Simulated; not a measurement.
# Te5O10La10, revPBE: a self-consistent calculation at fixed positions

Program: an electronic-structure code (development build), plane waves with its own PAW datasets. The cell is a slab in vacuum. It was generated, and needn't be a real material.

## Input

Lengths are in Å, energies in eV and positions fractional. Keys for the starting density, mixing and convergence are left out.

```yaml
crystal:
  lattice:
    - [4.02966, 0.0, 0.0]
    - [-2.041762, -6.565932, 0.0]
    - [0.0, 0.0, 28.347085]
  atoms:
    - { symbol: Te, position: [0.008548, 0.018518, 0.013748] }
    - { symbol: Te, position: [0.118341, 0.189957, 0.150644] }
    - { symbol: Te, position: [0.215836, 0.359831, 0.286388] }
    - { symbol: Te, position: [0.29539, 0.512629, 0.423968] }
    - { symbol: Te, position: [0.44633, 0.707591, 0.555846] }
    - { symbol: O, position: [0.851464, 0.658417, 0.116276] }
    - { symbol: O, position: [0.942602, 0.814364, 0.25511] }
    - { symbol: O, position: [0.055325, 0.978312, 0.385482] }
    - { symbol: O, position: [0.150622, 0.165503, 0.52228] }
    - { symbol: O, position: [0.236063, 0.316671, 0.657142] }
    - { symbol: O, position: [0.282995, 0.572031, 0.052152] }
    - { symbol: O, position: [0.393827, 0.725402, 0.186065] }
    - { symbol: O, position: [0.507532, 0.917002, 0.320099] }
    - { symbol: O, position: [0.592884, 0.074375, 0.454496] }
    - { symbol: O, position: [0.699248, 0.235967, 0.590198] }
    - { symbol: La, position: [0.701398, 0.383027, 0.059943] }
    - { symbol: La, position: [0.795406, 0.556817, 0.194202] }
    - { symbol: La, position: [0.913324, 0.727619, 0.332521] }
    - { symbol: La, position: [0.013412, 0.903141, 0.465601] }
    - { symbol: La, position: [0.100274, 0.058435, 0.603091] }
    - { symbol: La, position: [0.420786, 0.82331, 0.108467] }
    - { symbol: La, position: [0.520939, 0.978839, 0.239853] }
    - { symbol: La, position: [0.623975, 0.155787, 0.376428] }
    - { symbol: La, position: [0.740506, 0.317299, 0.512065] }
    - { symbol: La, position: [0.870902, 0.505794, 0.644029] }
kpoints:
  mp_grid: { grid: [5, 3, 1], shift: [0.5, 0.0, 0.0] }
magnetization:
  spin_polarized: false
scf:
  occupations: { method: methfessel_paxton, width: 0.1402 }
  lower_state_search: "off"
hamiltonian:
  pseudopotentials: { kind: paw }
  xc: revpbe
basis:
  ecutwfc: 420
```

## Result

- Free energy: -103230.9591 eV per cell, -4129.2384 eV per atom (its zero depends on the PAW datasets)
- Energy extrapolated to zero smearing: -103230.9638 eV per cell
- Valence electrons: 250
- k-points at the start of the run: 8
- Spin: not polarised

Electrons near each atom are the smooth valence density's integral over a sphere (radii in Å: Te 1.40, O 0.95, La 1.40). The spheres may overlap, only waves up to 11 Å⁻¹ are summed, and the values aren't ionic charges.

| Atom | Electrons |
|---|---|
| Te 1 | 14.04 |
| Te 2 | 14.27 |
| Te 3 | 14.25 |
| Te 4 | 14.26 |
| Te 5 | 14.25 |
| O 6 | 5.75 |
| O 7 | 5.75 |
| O 8 | 5.78 |
| O 9 | 5.77 |
| O 10 | 5.65 |
| O 11 | 5.65 |
| O 12 | 5.79 |
| O 13 | 5.76 |
| O 14 | 5.78 |
| O 15 | 5.75 |
| La 16 | 8.23 |
| La 17 | 8.38 |
| La 18 | 8.40 |
| La 19 | 8.37 |
| La 20 | 8.35 |
| La 21 | 8.43 |
| La 22 | 8.40 |
| La 23 | 8.43 |
| La 24 | 8.47 |
| La 25 | 8.26 |

Long-wave Fourier components of the smooth valence density, as its integral over the cell times exp(-iG·r), in electrons:

| h k l | d, Å | Re | Im |
|---|---|---|---|
| 0 0 1 | 28.347 | -49.2 | -86.4 |
| 0 0 2 | 14.174 | 27.1 | -43.3 |
| 0 0 3 | 9.449 | 2.37 | 0.69 |
| 0 0 4 | 7.087 | -9.18 | -17.7 |
| 0 1 0 | 6.566 | 6.94 | -5.78 |
| 0 1 1 | 6.397 | 13.4 | 1.76 |
| 0 1 -1 | 6.397 | -10.1 | 15.6 |
| 0 1 2 | 5.958 | 6.92 | 5.44 |
| 0 1 -2 | 5.958 | 13.5 | -18.5 |
| 0 0 5 | 5.669 | 11.2 | -11.6 |
| 0 1 3 | 5.392 | 2.52 | -4.20 |
| 0 1 -3 | 5.392 | 2.46 | -10.5 |
| 0 1 4 | 4.816 | 16.2 | -1.20 |
| 0 1 -4 | 4.816 | 5.46 | 4.27 |

This state isn't known to be the ground state.
